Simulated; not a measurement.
# NdS2Rb, PBE: a self-consistent calculation at fixed positions

Program: an electronic-structure code (development build), plane waves with its own PAW datasets. The cell is a known structure type with other elements put in, then strained and with its atoms displaced. It was generated, and needn't be a real material.

## Input

Lengths are in Å, energies in eV and positions fractional. Keys for the starting density, mixing and convergence are left out.

```yaml
crystal:
  lattice:
    - [2.044606, 3.573201, -0.016923]
    - [-2.075262, 3.5909, -0.012854]
    - [0.002924, -2.418853, 7.397048]
  atoms:
    - { symbol: Nd, position: [0.531571, 0.514541, 0.517605] }
    - { symbol: S, position: [0.230496, 0.239781, 0.705907] }
    - { symbol: S, position: [0.81438, 0.678989, 0.282495] }
    - { symbol: Rb, position: [0.009494, 0.029052, 0.009915] }
kpoints:
  mp_grid: { grid: [5, 5, 3], shift: [0.0, 0.0, 0.0] }
magnetization:
  spin_polarized: false
scf:
  occupations: { method: fermi_dirac }
  lower_state_search: "off"
hamiltonian:
  pseudopotentials: { kind: paw }
  xc: pbe
basis:
  ecutwfc: 420
```

## Result

- Free energy: -12407.6070 eV per cell, -3101.9017 eV per atom (its zero depends on the PAW datasets)
- Energy extrapolated to zero smearing: -12407.2880 eV per cell
- Valence electrons: 35
- k-points at the start of the run: 38
- Spin: not polarised

Electrons near each atom are the smooth valence density's integral over a sphere (radii in Å: Nd 1.40, S 1.32, Rb 1.40). The spheres may overlap, only waves up to 11 Å⁻¹ are summed, and the values aren't ionic charges.

| Atom | Electrons |
|---|---|
| Nd 1 | 11.51 |
| S 2 | 5.42 |
| S 3 | 5.35 |
| Rb 4 | 7.52 |

Long-wave Fourier components of the smooth valence density, as its integral over the cell times exp(-iG·r), in electrons:

| h k l | d, Å | Re | Im |
|---|---|---|---|
| 0 0 1 | 7.387 | -6.83 | 0.71 |
| 0 0 2 | 3.693 | 6.75 | -2.92 |
| 1 1 -1 | 3.541 | -1.55 | 0.60 |
| 0 1 0 | 3.537 | -4.10 | -0.52 |
| 1 0 0 | 3.510 | -0.80 | 0.97 |
| 0 1 -1 | 3.413 | 6.57 | -1.75 |
| 1 1 0 | 3.400 | 5.44 | -4.08 |
| 1 0 -1 | 3.394 | 5.90 | 0.49 |
| 1 1 -2 | 3.019 | 15.8 | -0.74 |
| 0 1 1 | 3.006 | 15.7 | -0.73 |
| 1 0 1 | 2.986 | 15.0 | -2.95 |
| 0 1 -2 | 2.790 | 0.73 | -0.45 |
| 1 0 -2 | 2.783 | -1.18 | -0.12 |
| 1 1 1 | 2.775 | -0.43 | 1.44 |

This state isn't known to be the ground state.
